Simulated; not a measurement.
# Rh4Ba2B4, PBE: a self-consistent calculation at fixed positions

Program: an electronic-structure code (development build), plane waves with its own PAW datasets. The cell is disordered. It was generated, and needn't be a real material.

## Input

Lengths are in Å, energies in eV and positions fractional. Keys for the starting density, mixing and convergence are left out.

```yaml
crystal:
  lattice:
    - [4.62855, 0.804444, 0.178716]
    - [-0.571504, 6.530277, -1.240785]
    - [-0.215037, 0.462631, 5.779611]
  atoms:
    - { symbol: Rh, position: [0.766982, 0.653941, 0.725653] }
    - { symbol: Rh, position: [0.729179, 0.56725, 0.164694] }
    - { symbol: Rh, position: [0.193187, 0.424206, 0.923895] }
    - { symbol: Rh, position: [0.53556, 0.904216, 0.454068] }
    - { symbol: Ba, position: [0.24388, 0.851435, 0.010395] }
    - { symbol: Ba, position: [0.725723, 0.170777, 0.851344] }
    - { symbol: B, position: [0.934494, 0.285331, 0.438444] }
    - { symbol: B, position: [0.154322, 0.521124, 0.491195] }
    - { symbol: B, position: [0.537105, 0.403271, 0.524046] }
    - { symbol: B, position: [0.233039, 0.171593, 0.620186] }
kpoints:
  mp_grid: { grid: [4, 3, 3], shift: [0.5, 0.5, 0.5] }
magnetization:
  spin_polarized: false
scf:
  occupations: { method: fermi_dirac }
  lower_state_search: "off"
hamiltonian:
  pseudopotentials: { kind: paw }
  xc: pbe
basis:
  ecutwfc: 420
```

## Result

- Free energy: -38127.3494 eV per cell, -3812.7349 eV per atom (its zero depends on the PAW datasets)
- Energy extrapolated to zero smearing: -38127.2242 eV per cell
- Valence electrons: 100
- k-points at the start of the run: 18
- Spin: not polarised

Electrons near each atom are the smooth valence density's integral over a sphere (radii in Å: Rh 1.40, Ba 1.40, B 1.15). The spheres may overlap, only waves up to 11 Å⁻¹ are summed, and the values aren't ionic charges.

| Atom | Electrons |
|---|---|
| Rh 1 | 16.25 |
| Rh 2 | 16.10 |
| Rh 3 | 16.23 |
| Rh 4 | 16.11 |
| Ba 5 | 7.52 |
| Ba 6 | 7.65 |
| B 7 | 2.53 |
| B 8 | 2.44 |
| B 9 | 2.56 |
| B 10 | 2.62 |

Long-wave Fourier components of the smooth valence density, as its integral over the cell times exp(-iG·r), in electrons:

| h k l | d, Å | Re | Im |
|---|---|---|---|
| 0 1 0 | 6.615 | -19.3 | 14.2 |
| 0 0 1 | 5.769 | 6.89 | 10.9 |
| 1 0 0 | 4.686 | -8.44 | 15.1 |
| 0 1 -1 | 4.595 | -22.5 | -3.14 |
| 0 1 1 | 4.137 | -14.3 | -8.97 |
| 1 1 0 | 3.973 | -28.5 | -15.0 |
| 1 -1 0 | 3.691 | 1.37 | 2.15 |
| 1 0 1 | 3.679 | 15.0 | -1.99 |
| 1 0 -1 | 3.597 | 11.3 | -15.3 |
| 1 1 -1 | 3.341 | 18.8 | 12.0 |
| 0 2 0 | 3.308 | 10.7 | 1.70 |
| 1 -1 1 | 3.224 | 1.04 | 0.77 |
| 1 1 1 | 3.207 | -3.29 | -0.98 |
| 0 2 -1 | 3.010 | -1.40 | 6.08 |

This state isn't known to be the ground state.
